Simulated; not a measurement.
# Cs2Ni2Br6, a composed functional: a self-consistent calculation at fixed positions

Program: an electronic-structure code (development build), plane waves with its own PAW datasets. The cell is strained, with displaced atoms. It was generated, and needn't be a real material.

## Input

Lengths are in Å, energies in eV and positions fractional. Keys for the starting density, mixing and convergence are left out.

```yaml
crystal:
  lattice:
    - [7.666795, 0.014964, 0.160082]
    - [-3.820439, 6.369225, -0.040667]
    - [0.133609, 0.037946, 6.257214]
  atoms:
    - { symbol: Cs, position: [0.354895, 0.668456, 0.752821] }
    - { symbol: Cs, position: [0.680166, 0.345256, 0.259985] }
    - { symbol: Ni, position: [0.998289, 0.994599, 0.986694] }
    - { symbol: Ni, position: [0.020399, 0.012406, 0.504914] }
    - { symbol: Br, position: [0.159929, 0.298515, 0.267865] }
    - { symbol: Br, position: [0.867809, 0.204005, 0.757524] }
    - { symbol: Br, position: [0.694093, 0.83055, 0.277531] }
    - { symbol: Br, position: [0.84808, 0.682019, 0.750283] }
    - { symbol: Br, position: [0.14896, 0.80755, 0.260514] }
    - { symbol: Br, position: [0.306751, 0.172561, 0.775793] }
kpoints:
  mp_grid: { grid: [3, 3, 3], shift: [0.0, 0.0, 0.5] }
magnetization:
  spin_polarized: false
scf:
  occupations: { method: fermi_dirac }
  lower_state_search: "off"
hamiltonian:
  pseudopotentials: { kind: paw }
  xc:
    exchange: { pbe: { weight: 1.0, kappa: 0.655, mu: 0.2284 } }
    correlation: { pbe: { weight: 1.0, beta: 0.0441 } }
basis:
  ecutwfc: 420
```

## Result

- Free energy: -39829.2838 eV per cell, -3982.9284 eV per atom (its zero depends on the PAW datasets)
- Energy extrapolated to zero smearing: -39829.0832 eV per cell
- Valence electrons: 96
- k-points at the start of the run: 14
- Spin: not polarised

Electrons near each atom are the smooth valence density's integral over a sphere (radii in Å: Cs 1.40, Ni 1.38, Br 1.40). The spheres may overlap, only waves up to 11 Å⁻¹ are summed, and the values aren't ionic charges.

| Atom | Electrons |
|---|---|
| Cs 1 | 6.67 |
| Cs 2 | 6.67 |
| Ni 3 | 17.27 |
| Ni 4 | 17.31 |
| Br 5 | 6.10 |
| Br 6 | 6.04 |
| Br 7 | 6.06 |
| Br 8 | 6.07 |
| Br 9 | 6.03 |
| Br 10 | 6.11 |

Long-wave Fourier components of the smooth valence density, as the integral over the cell of the density times exp(-iG·r), in electrons:

| h k l | d, Å | Re | Im |
|---|---|---|---|
| 1 0 0 | 6.578 | 36.2 | -1.70 |
| 1 -1 0 | 6.557 | 35.5 | -1.23 |
| 0 1 0 | 6.376 | 31.3 | -0.83 |
| 0 0 1 | 6.253 | -1.16 | 1.93 |
| 1 0 1 | 4.631 | 2.54 | 2.56 |
| 1 -1 1 | 4.594 | -3.01 | 1.59 |
| 0 1 1 | 4.492 | -0.30 | 1.91 |
| 1 -1 -1 | 4.459 | 2.50 | -2.31 |
| 1 0 -1 | 4.439 | -2.68 | -0.20 |
| 0 1 -1 | 4.438 | 0.71 | -0.49 |
| 2 -1 0 | 3.831 | 30.4 | -4.76 |
| 1 1 0 | 3.723 | 29.3 | -4.52 |
| 1 -2 0 | 3.711 | 30.1 | 0.46 |
| 2 -1 1 | 3.330 | 1.81 | 3.65 |

This state isn't known to be the ground state. Spin polarisation was switched off, and a magnetic state may lie much lower.
